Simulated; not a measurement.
# As4Mn4, a composed functional: a self-consistent calculation at fixed positions

Program: an electronic-structure code (development build), plane waves with its own PAW datasets. The cell is disordered. It was generated, and needn't be a real material.

## Input

Lengths are in Å, energies in eV and positions fractional. Keys for the starting density, mixing and convergence are left out.

```yaml
crystal:
  lattice:
    - [5.02878, -0.295423, -0.167315]
    - [0.432841, 5.021608, 0.364227]
    - [1.162618, 0.257045, 5.510551]
  atoms:
    - { symbol: As, position: [0.290958, 0.563214, 0.326204] }
    - { symbol: As, position: [0.105628, 0.973137, 0.745821] }
    - { symbol: As, position: [0.987678, 0.171824, 0.300894] }
    - { symbol: As, position: [0.458615, 0.088644, 0.380936] }
    - { symbol: Mn, position: [0.204243, 0.461651, 0.803184] }
    - { symbol: Mn, position: [0.607944, 0.823698, 0.770047] }
    - { symbol: Mn, position: [0.80459, 0.704341, 0.244777] }
    - { symbol: Mn, position: [0.682347, 0.294952, 0.944303] }
kpoints:
  mp_grid: { grid: [4, 4, 3], shift: [0.5, 0.5, 0.5] }
magnetization:
  spin_polarized: false
scf:
  occupations: { method: gaussian, width: 0.0725 }
  lower_state_search: "off"
hamiltonian:
  pseudopotentials: { kind: paw }
  xc: { exchange: r2scan, correlation: pbe }
basis:
  ecutwfc: 500
```

## Result

- Free energy: -35058.9469 eV per cell, -4382.3684 eV per atom (its zero depends on the PAW datasets)
- Energy extrapolated to zero smearing: -35058.9310 eV per cell
- Valence electrons: 120
- k-points at the start of the run: 24
- Spin: not polarised

Electrons near each atom are the smooth valence density's integral over a sphere (radii in Å: As 1.40, Mn 1.40). The spheres may overlap, only waves up to 11 Å⁻¹ are summed, and the values aren't ionic charges.

| Atom | Electrons |
|---|---|
| As 1 | 14.10 |
| As 2 | 14.16 |
| As 3 | 14.14 |
| As 4 | 14.28 |
| Mn 5 | 14.23 |
| Mn 6 | 14.20 |
| Mn 7 | 14.18 |
| Mn 8 | 14.19 |

Long-wave Fourier components of the smooth valence density, as its integral over the cell times exp(-iG·r), in electrons:

| h k l | d, Å | Re | Im |
|---|---|---|---|
| 0 0 1 | 5.507 | -1.09 | -2.77 |
| 0 1 0 | 5.008 | 3.50 | -2.33 |
| 1 0 0 | 4.966 | -0.24 | -2.70 |
| 1 0 1 | 4.043 | 8.12 | 11.9 |
| 0 1 1 | 3.974 | -15.1 | 1.22 |
| 1 1 0 | 3.530 | -4.29 | 4.76 |
| 1 -1 0 | 3.523 | 5.23 | 13.1 |
| 0 1 -1 | 3.485 | -5.94 | -9.38 |
| 1 0 -1 | 3.413 | -5.44 | 17.2 |
| 1 1 1 | 3.308 | 11.0 | 5.36 |
| 1 -1 1 | 3.005 | -6.50 | -4.31 |
| 1 -1 -1 | 2.931 | 0.88 | -3.27 |
| 0 0 2 | 2.753 | -41.2 | 36.5 |
| 1 1 -1 | 2.721 | 6.52 | -3.43 |

This state isn't known to be the ground state.
